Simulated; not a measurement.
# F6Be3, r2SCAN: a self-consistent calculation at fixed positions

Program: an electronic-structure code (development build), plane waves with its own PAW datasets. The cell is a slab in vacuum. It was generated, and needn't be a real material.

## Input

Lengths are in Å, energies in eV and positions fractional. Keys for the starting density, mixing and convergence are left out.

```yaml
crystal:
  lattice:
    - [4.670533, 0.0, 0.0]
    - [2.207146, -4.075719, 0.0]
    - [0.0, 0.0, 21.47855175]
  atoms:
    - { symbol: F, position: [0.843642, 0.36771, 0.60425637] }
    - { symbol: F, position: [0.420941, 0.719753, 0.44740684] }
    - { symbol: F, position: [0.728457, 0.812586, 0.52765513] }
    - { symbol: F, position: [0.135159, 0.241866, 0.50440103] }
    - { symbol: F, position: [0.589181, 0.138455, 0.42291777] }
    - { symbol: F, position: [0.26245, 0.540469, 0.58720942] }
    - { symbol: Be, position: [0.537452, 0.468695, 0.39574363] }
    - { symbol: Be, position: [0.475387, 0.98183, 0.47775047] }
    - { symbol: Be, position: [0.001811, 0.49434, 0.55775252] }
kpoints:
  mp_grid: { grid: [5, 5, 1], shift: [0.0, 0.5, 0.0] }
magnetization:
  spin_polarized: false
scf:
  occupations: { method: fermi_dirac }
  lower_state_search: "off"
hamiltonian:
  pseudopotentials: { kind: paw }
  xc: r2scan
efield:
  axis: 3
  dipole_correction: true
  amplitude: 0.212
basis:
  ecutwfc: 500
```

## Result

- Free energy: -5143.9318 eV per cell, -571.5480 eV per atom (its zero depends on the PAW datasets)
- Energy extrapolated to zero smearing: -5143.8465 eV per cell
- Valence electrons: 48
- k-points at the start of the run: 13
- Spin: not polarised

Electrons near each atom are the smooth valence density's integral over a sphere (radii in Å: F 0.96, Be 1.31). The spheres may overlap, only waves up to 11 Å⁻¹ are summed, and the values aren't ionic charges.

| Atom | Electrons |
|---|---|
| F 1 | 6.62 |
| F 2 | 6.85 |
| F 3 | 6.86 |
| F 4 | 6.85 |
| F 5 | 6.82 |
| F 6 | 6.68 |
| Be 7 | 3.50 |
| Be 8 | 5.83 |
| Be 9 | 6.37 |

Long-wave Fourier components of the smooth valence density, as its integral over the cell times exp(-iG·r), in electrons:

| h k l | d, Å | Re | Im |
|---|---|---|---|
| 0 0 1 | 21.479 | -43.3 | 3.17 |
| 0 0 2 | 10.739 | 31.0 | -4.86 |
| 0 0 3 | 7.160 | -15.4 | 4.12 |
| 0 0 4 | 5.370 | 1.57 | -1.11 |
| 0 0 5 | 4.296 | 7.15 | -2.70 |
| 1 0 0 | 4.107 | -5.17 | 0.81 |
| 0 1 0 | 4.076 | -5.28 | -2.20 |
| 1 0 1 | 4.034 | 4.58 | 6.50 |
| 1 0 -1 | 4.034 | 4.91 | -7.11 |
| 0 1 1 | 4.004 | 4.62 | -5.35 |
| 0 1 -1 | 4.004 | 2.93 | 7.98 |
| 1 1 0 | 3.997 | -4.67 | -1.75 |
| 1 1 1 | 3.930 | 7.02 | 1.20 |
| 1 1 -1 | 3.930 | 3.65 | 2.43 |

This state isn't known to be the ground state.
